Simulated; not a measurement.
# F3Mo, PBE: a self-consistent calculation at fixed positions

Program: an electronic-structure code (development build), plane waves with its own PAW datasets. The cell is strained, with displaced atoms. It was generated, and needn't be a real material.

## Input

Lengths are in Å, energies in eV and positions fractional. Keys for the starting density, mixing and convergence are left out.

```yaml
crystal:
  lattice:
    - [3.8429, -0.14948, -0.04479]
    - [-0.14948, 3.853702, 0.000968]
    - [-0.04479, 0.000968, 3.928347]
  atoms:
    - { symbol: F, position: [0.49948, 0.973765, 0.9828] }
    - { symbol: F, position: [0.994866, 0.493103, 0.98668] }
    - { symbol: F, position: [0.023897, 0.037522, 0.532236] }
    - { symbol: Mo, position: [0.986606, 0.028044, 0.046838] }
kpoints:
  mp_grid: { grid: [5, 5, 5], shift: [0.5, 0.0, 0.5] }
magnetization:
  spin_polarized: false
scf:
  occupations: { method: fermi_dirac }
  lower_state_search: "off"
hamiltonian:
  pseudopotentials: { kind: paw }
  xc: pbe
basis:
  ecutwfc: 420
```

## Result

- Free energy: -7379.7812 eV per cell, -1844.9453 eV per atom (its zero depends on the PAW datasets)
- Energy extrapolated to zero smearing: -7379.7089 eV per cell
- Valence electrons: 35
- k-points at the start of the run: 63
- Spin: not polarised

Electrons near each atom are the smooth valence density's integral over a sphere (radii in Å: F 0.96, Mo 1.40). The spheres may overlap, only waves up to 11 Å⁻¹ are summed, and the values aren't ionic charges.

| Atom | Electrons |
|---|---|
| F 1 | 6.82 |
| F 2 | 6.85 |
| F 3 | 6.80 |
| Mo 4 | 13.62 |

Long-wave Fourier components of the smooth valence density, as the integral over the cell of the density times exp(-iG·r), in electrons:

| h k l | d, Å | Re | Im |
|---|---|---|---|
| 0 0 1 | 3.928 | 15.2 | -0.36 |
| 0 1 0 | 3.845 | 15.0 | -2.32 |
| 1 0 0 | 3.833 | 15.3 | 0.05 |
| 1 -1 0 | 2.827 | 1.78 | 3.25 |
| 1 0 -1 | 2.776 | 1.38 | 2.65 |
| 0 1 -1 | 2.749 | 1.79 | 1.52 |
| 0 1 1 | 2.746 | 1.40 | -0.26 |
| 1 0 1 | 2.712 | 1.93 | 0.35 |
| 1 1 0 | 2.615 | 1.29 | -3.73 |
| 1 -1 -1 | 2.312 | -8.55 | 3.36 |
| 1 -1 1 | 2.277 | -7.93 | 0.27 |
| 1 1 -1 | 2.193 | -7.88 | 1.61 |
| 1 1 1 | 2.161 | -7.25 | -1.41 |
| 0 0 2 | 1.964 | 14.8 | -2.44 |

This state isn't known to be the ground state.
